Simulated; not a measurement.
# CrCs2F6, PBE +U: a self-consistent calculation at fixed positions

Program: an electronic-structure code (development build), plane waves with its own PAW datasets. The cell is a known structure type with other elements put in, at an estimated volume. It was generated, and needn't be a real material.

## Input

Lengths are in Å, energies in eV and positions fractional. Keys for the starting density, mixing and convergence are left out.

```yaml
crystal:
  lattice:
    - [3.196704, 5.536851, 0.0]
    - [-3.196704, 5.536851, 0.0]
    - [0.0, 0.0, 5.002666]
  atoms:
    - { symbol: Cr, position: [0.0, 0.0, 0.0] }
    - { symbol: Cs, position: [0.3333, 0.3334, 0.692] }
    - { symbol: Cs, position: [0.6667, 0.6666, 0.308] }
    - { symbol: F, position: [0.16, 0.68, 0.198] }
    - { symbol: F, position: [0.16, 0.16, 0.198] }
    - { symbol: F, position: [0.68, 0.16, 0.198] }
    - { symbol: F, position: [0.84, 0.32, 0.802] }
    - { symbol: F, position: [0.32, 0.84, 0.802] }
    - { symbol: F, position: [0.84, 0.84, 0.802] }
kpoints:
  mp_grid: { grid: [3, 3, 4], shift: [0.0, 0.0, 0.0] }
magnetization:
  spin_polarized: false
scf:
  occupations: { method: gaussian, width: 0.2433 }
  lower_state_search: "off"
hamiltonian:
  pseudopotentials: { kind: paw }
  xc: pbe
  hubbard:
    projectors: all-electron-ortho-atomic
    sites: [{ species: Cr, l: d, u: 3.92, j: 0.77 }]
basis:
  ecutwfc: 420
```

## Result

- Free energy: -19571.6239 eV per cell, -2174.6249 eV per atom (its zero depends on the PAW datasets)
- Energy extrapolated to zero smearing: -19571.5575 eV per cell
- Valence electrons: 74
- k-points at the start of the run: 14
- Spin: not polarised

Electrons near each atom are the smooth valence density's integral over a sphere (radii in Å: Cr 1.40, Cs 1.40, F 0.96). The spheres may overlap, only waves up to 11 Å⁻¹ are summed, and the values aren't ionic charges.

| Atom | Electrons |
|---|---|
| Cr 1 | 13.25 |
| Cs 2 | 6.70 |
| Cs 3 | 6.70 |
| F 4 | 6.62 |
| F 5 | 6.62 |
| F 6 | 6.62 |
| F 7 | 6.62 |
| F 8 | 6.62 |
| F 9 | 6.62 |

Eigenvalues of the Hubbard occupation matrices (for one spin):

- Cr 1 3d: 0.20 0.20 0.36 0.36 0.91

Long-wave Fourier components of the smooth valence density, as the integral over the cell of the density times exp(-iG·r), in electrons:

| h k l | d, Å | Re | Im |
|---|---|---|---|
| 0 1 0 | 5.537 | 14.1 | 0.00 |
| 1 0 0 | 5.537 | 14.1 | 0.00 |
| 1 1 0 | 5.537 | 14.1 | 0.00 |
| 0 0 1 | 5.003 | 19.8 | 0.00 |
| 0 1 1 | 3.712 | 12.1 | 0.00 |
| 0 1 -1 | 3.712 | 16.1 | 0.00 |
| 1 0 1 | 3.712 | 12.1 | 0.00 |
| 1 0 -1 | 3.712 | 16.1 | 0.00 |
| 1 1 1 | 3.712 | 16.1 | 0.00 |
| 1 1 -1 | 3.712 | 12.1 | 0.00 |
| 1 -1 0 | 3.197 | 5.08 | 0.00 |
| 1 2 0 | 3.197 | 5.08 | 0.00 |
| 2 1 0 | 3.197 | 5.08 | 0.00 |
| 0 2 0 | 2.768 | -9.41 | 0.00 |

This state isn't known to be the ground state. Spin polarisation was switched off, and a magnetic state may lie much lower.
